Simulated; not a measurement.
# Cs2ScCl6Na, PBE: a self-consistent calculation at fixed positions

Program: an electronic-structure code (development build), plane waves with its own PAW datasets. The cell is a known structure type with other elements put in, at an estimated volume. It was generated, and needn't be a real material.

## Input

Lengths are in Å, energies in eV and positions fractional. Keys for the starting density, mixing and convergence are left out.

```yaml
crystal:
  lattice:
    - [0.0, 4.972207, 4.972207]
    - [4.972207, 0.0, 4.972207]
    - [4.972207, 4.972207, 0.0]
  atoms:
    - { symbol: Cs, position: [0.25, 0.25, 0.25] }
    - { symbol: Cs, position: [0.75, 0.75, 0.75] }
    - { symbol: Sc, position: [0.0, 0.0, 0.0] }
    - { symbol: Cl, position: [0.7658, 0.2342, 0.2342] }
    - { symbol: Cl, position: [0.2342, 0.7658, 0.2342] }
    - { symbol: Cl, position: [0.2342, 0.7658, 0.7658] }
    - { symbol: Cl, position: [0.7658, 0.2342, 0.7658] }
    - { symbol: Cl, position: [0.2342, 0.2342, 0.7658] }
    - { symbol: Cl, position: [0.7658, 0.7658, 0.2342] }
    - { symbol: Na, position: [0.5, 0.5, 0.5] }
kpoints:
  mp_grid: { grid: [3, 3, 3], shift: [0.0, 0.0, 0.0] }
magnetization:
  spin_polarized: false
scf:
  occupations: { method: cold, width: 0.0211 }
  lower_state_search: "off"
hamiltonian:
  pseudopotentials: { kind: paw }
  xc: pbe
basis:
  ecutwfc: 420
```

## Result

- Free energy: -21460.2020 eV per cell, -2146.0202 eV per atom (its zero depends on the PAW datasets)
- Energy extrapolated to zero smearing: -21460.2020 eV per cell
- Valence electrons: 80
- k-points at the start of the run: 4
- Spin: not polarised

Electrons near each atom are the smooth valence density's integral over a sphere (radii in Å: Cs 1.40, Sc 1.40, Cl 1.28, Na 1.40). The spheres may overlap, only waves up to 11 Å⁻¹ are summed, and the values aren't ionic charges.

| Atom | Electrons |
|---|---|
| Cs 1 | 6.71 |
| Cs 2 | 6.71 |
| Sc 3 | 10.16 |
| Cl 4 | 6.32 |
| Cl 5 | 6.32 |
| Cl 6 | 6.32 |
| Cl 7 | 6.32 |
| Cl 8 | 6.32 |
| Cl 9 | 6.32 |
| Na 10 | 8.40 |

Long-wave Fourier components of the smooth valence density, as its integral over the cell times exp(-iG·r), in electrons:

| h k l | d, Å | Re | Im |
|---|---|---|---|
| 0 0 1 | 5.741 | 4.55 | 0.00 |
| 0 1 0 | 5.741 | 4.55 | 0.00 |
| 1 0 0 | 5.741 | 4.55 | 0.00 |
| 1 1 1 | 5.741 | 4.55 | 0.00 |
| 0 1 1 | 4.972 | 16.0 | 0.00 |
| 1 0 1 | 4.972 | 16.0 | 0.00 |
| 1 1 0 | 4.972 | 16.0 | 0.00 |
| 1 2 1 | 3.516 | 13.7 | 0.00 |
| 2 1 1 | 3.516 | 13.7 | 0.00 |
| 0 1 -1 | 3.516 | 13.7 | 0.00 |
| 1 0 -1 | 3.516 | 13.7 | 0.00 |
| 1 1 2 | 3.516 | 13.7 | 0.00 |
| 1 -1 0 | 3.516 | 13.7 | 0.00 |
| 0 1 2 | 2.998 | -1.04 | 0.00 |

This state isn't known to be the ground state.
